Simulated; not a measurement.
# EuCr, LDA: a self-consistent calculation at fixed positions

Program: an electronic-structure code (development build), plane waves with its own PAW datasets. The cell is a known structure type with other elements put in, then strained and with its atoms displaced. It was generated, and needn't be a real material.

## Input

Lengths are in Å, energies in eV and positions fractional. Keys for the starting density, mixing and convergence are left out.

```yaml
crystal:
  lattice:
    - [3.733747, -0.013307, 0.052916]
    - [-0.013307, 3.81847, -0.106998]
    - [0.052916, -0.106998, 3.724953]
  atoms:
    - { symbol: Eu, position: [0.024486, 0.969221, 0.951908] }
    - { symbol: Cr, position: [0.498939, 0.525458, 0.432115] }
kpoints:
  mp_grid: { grid: [5, 5, 5], shift: [0.0, 0.0, 0.0] }
magnetization:
  spin_polarized: false
scf:
  occupations: { method: tetrahedron }
  lower_state_search: "off"
hamiltonian:
  pseudopotentials: { kind: paw }
  xc: lda
basis:
  ecutwfc: 420
```

## Result

- Free energy: -11879.2815 eV per cell, -5939.6408 eV per atom (its zero depends on the PAW datasets)
- Valence electrons: 31
- k-points at the start of the run: 63
- Spin: not polarised

Electrons near each atom are the smooth valence density's integral over a sphere (radii in Å: Eu 1.40, Cr 1.40). The spheres may overlap, only waves up to 11 Å⁻¹ are summed, and the values aren't ionic charges.

| Atom | Electrons |
|---|---|
| Eu 1 | 14.75 |
| Cr 2 | 12.91 |

Long-wave Fourier components of the smooth valence density, as its integral over the cell times exp(-iG·r), in electrons:

| h k l | d, Å | Re | Im |
|---|---|---|---|
| 0 1 0 | 3.814 | 0.74 | 3.99 |
| 1 0 0 | 3.733 | 0.63 | -1.84 |
| 0 0 1 | 3.719 | 1.20 | -1.02 |
| 0 1 -1 | 2.741 | 16.0 | -5.80 |
| 1 -1 0 | 2.675 | 16.5 | -1.49 |
| 1 0 1 | 2.672 | 16.3 | 4.87 |
| 1 1 0 | 2.660 | 17.0 | -0.97 |
| 1 0 -1 | 2.598 | 15.1 | -7.08 |
| 0 1 1 | 2.591 | 15.4 | 6.14 |
| 1 -1 1 | 2.236 | 0.87 | -4.43 |
| 1 1 -1 | 2.184 | 0.50 | 2.18 |
| 1 1 1 | 2.144 | -0.61 | 0.30 |
| 1 -1 -1 | 2.113 | -1.59 | -2.11 |
| 0 2 0 | 1.907 | 11.0 | 0.10 |

This state isn't known to be the ground state.
